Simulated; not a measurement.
# Se4I2Sb2Mn2, LDA: a self-consistent calculation at fixed positions

Program: an electronic-structure code (development build), plane waves with its own PAW datasets. The cell is a crystal's, with a point defect. It was generated, and needn't be a real material.

## Input

Lengths are in Å, energies in eV and positions fractional. Keys for the starting density, mixing and convergence are left out.

```yaml
crystal:
  lattice:
    - [-0.012256, 3.973479, -0.000349]
    - [6.578803, -2.006962, 0.000502]
    - [0.220553, 0.000194, -9.944906]
  atoms:
    - { symbol: Se, position: [0.360736, 0.717185, 0.91078] }
    - { symbol: I, position: [0.63001, 0.258706, 0.067293] }
    - { symbol: Sb, position: [0.298607, 0.58614, 0.30921] }
    - { symbol: Sb, position: [0.709156, 0.409352, 0.68976] }
    - { symbol: Se, position: [0.0998, 0.160343, 0.748348] }
    - { symbol: I, position: [0.919148, 0.855732, 0.255695] }
    - { symbol: Se, position: [0.381037, 0.710839, 0.546157] }
    - { symbol: Se, position: [0.672852, 0.254955, 0.435214] }
    - { symbol: Mn, position: [0.001037, 0.007889, 0.502374] }
    - { symbol: Mn, position: [0.044843, 0.994965, 0.989365] }
kpoints:
  mp_grid: { grid: [5, 3, 2], shift: [0.5, 0.0, 0.0] }
magnetization:
  spin_polarized: false
scf:
  occupations: { method: fermi_dirac }
  lower_state_search: "off"
hamiltonian:
  pseudopotentials: { kind: paw }
  xc: lda
basis:
  ecutwfc: 420
```

## Result

- Free energy: -56595.3981 eV per cell, -5659.5398 eV per atom (its zero depends on the PAW datasets)
- Energy extrapolated to zero smearing: -56595.1257 eV per cell
- Valence electrons: 158
- k-points at the start of the run: 16
- Spin: not polarised

Electrons near each atom are the smooth valence density's integral over a sphere (radii in Å: Se 1.40, I 1.40, Sb 1.40, Mn 1.40). The spheres may overlap, only waves up to 11 Å⁻¹ are summed, and the values aren't ionic charges.

| Atom | Electrons |
|---|---|
| Se 1 | 14.72 |
| I 2 | 15.07 |
| Sb 3 | 13.15 |
| Sb 4 | 12.99 |
| Se 5 | 15.01 |
| I 6 | 15.20 |
| Se 7 | 14.98 |
| Se 8 | 14.93 |
| Mn 9 | 14.22 |
| Mn 10 | 14.17 |

Long-wave Fourier components of the smooth valence density, as its integral over the cell times exp(-iG·r), in electrons:

| h k l | d, Å | Re | Im |
|---|---|---|---|
| 0 0 1 | 9.945 | -12.2 | 0.41 |
| 0 1 0 | 6.571 | 14.4 | -2.18 |
| 0 1 1 | 5.539 | 20.2 | -2.44 |
| 0 1 -1 | 5.427 | -4.59 | 1.48 |
| 0 0 2 | 4.973 | 17.0 | 6.48 |
| 0 1 2 | 4.008 | 5.19 | 0.92 |
| 0 1 -2 | 3.924 | 31.3 | -1.43 |
| 1 -1 0 | 3.810 | 7.05 | 2.87 |
| 1 0 0 | 3.797 | 6.67 | -2.89 |
| 1 -1 -1 | 3.565 | 6.91 | -10.8 |
| 1 0 1 | 3.555 | 10.6 | -5.53 |
| 1 -1 1 | 3.550 | -2.12 | -5.62 |
| 1 0 -1 | 3.539 | -8.88 | -5.37 |
| 0 0 3 | 3.315 | 9.05 | 1.11 |

This state isn't known to be the ground state.
